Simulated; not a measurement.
# W4Tl8, a composed functional: a self-consistent calculation at fixed positions

Program: an electronic-structure code (development build), plane waves with its own PAW datasets. The cell is a known structure type with other elements put in, at an estimated volume. It was generated, and needn't be a real material.

## Input

Lengths are in Å, energies in eV and positions fractional. Keys for the starting density, mixing and convergence are left out.

```yaml
crystal:
  lattice:
    - [6.08066146, 0.0, 0.0]
    - [0.0, 3.38395327, 0.0]
    - [0.0, 0.0, 13.61905477]
  atoms:
    - { symbol: W, position: [0.5414, 0.0, 0.9851] }
    - { symbol: W, position: [0.4586, 0.5, 0.4851] }
    - { symbol: W, position: [0.9005, 0.5, 0.0] }
    - { symbol: W, position: [0.0995, 0.0, 0.5] }
    - { symbol: Tl, position: [0.2941, 0.5, 0.0965] }
    - { symbol: Tl, position: [0.7059, 0.0, 0.5965] }
    - { symbol: Tl, position: [0.3559, 0.0, 0.3449] }
    - { symbol: Tl, position: [0.6441, 0.5, 0.8449] }
    - { symbol: Tl, position: [0.8517, 0.5, 0.3893] }
    - { symbol: Tl, position: [0.1483, 0.0, 0.8893] }
    - { symbol: Tl, position: [0.8002, 0.0, 0.14] }
    - { symbol: Tl, position: [0.1998, 0.5, 0.64] }
kpoints:
  mp_grid: { grid: [3, 5, 2], shift: [0.5, 0.0, 0.0] }
magnetization:
  spin_polarized: false
scf:
  occupations: { method: fermi_dirac }
  lower_state_search: "off"
hamiltonian:
  pseudopotentials: { kind: paw }
  xc:
    exchange: { pbe: { weight: 1.0, kappa: 1.281, mu: 0.1062 } }
    correlation: pbesol
basis:
  ecutwfc: 420
```

## Result

- Free energy: -131055.9187 eV per cell, -10921.3266 eV per atom (its zero depends on the PAW datasets)
- Energy extrapolated to zero smearing: -131055.7432 eV per cell
- Valence electrons: 160
- k-points at the start of the run: 12
- Spin: not polarised

Electrons near each atom are the smooth valence density's integral over a sphere (radii in Å: W 1.40, Tl 1.40). The spheres may overlap, only waves up to 11 Å⁻¹ are summed, and the values aren't ionic charges.

| Atom | Electrons |
|---|---|
| W 1 | 12.70 |
| W 2 | 12.70 |
| W 3 | 12.71 |
| W 4 | 12.71 |
| Tl 5 | 11.48 |
| Tl 6 | 11.48 |
| Tl 7 | 11.54 |
| Tl 8 | 11.54 |
| Tl 9 | 11.49 |
| Tl 10 | 11.49 |
| Tl 11 | 11.54 |
| Tl 12 | 11.54 |

Long-wave Fourier components of the smooth valence density, as its integral over the cell times exp(-iG·r), in electrons:

| h k l | d, Å | Re | Im |
|---|---|---|---|
| 0 0 2 | 6.809 | 47.8 | 4.42 |
| 1 0 0 | 6.081 | -3.36 | 0.00 |
| 1 0 1 | 5.552 | 0.46 | 11.7 |
| 1 0 -1 | 5.552 | -0.46 | 11.7 |
| 1 0 2 | 4.536 | 0.58 | -4.43 |
| 1 0 -2 | 4.536 | 0.58 | 4.43 |
| 1 0 3 | 3.638 | -0.42 | -0.99 |
| 1 0 -3 | 3.638 | 0.42 | -0.99 |
| 0 0 4 | 3.405 | -19.8 | -3.58 |
| 0 1 1 | 3.284 | 0.27 | -4.29 |
| 0 1 -1 | 3.284 | 0.27 | 4.29 |
| 2 0 0 | 3.040 | -13.0 | 0.00 |
| 1 0 4 | 2.971 | -3.95 | 7.56 |
| 1 0 -4 | 2.971 | -3.95 | -7.56 |

This state isn't known to be the ground state.
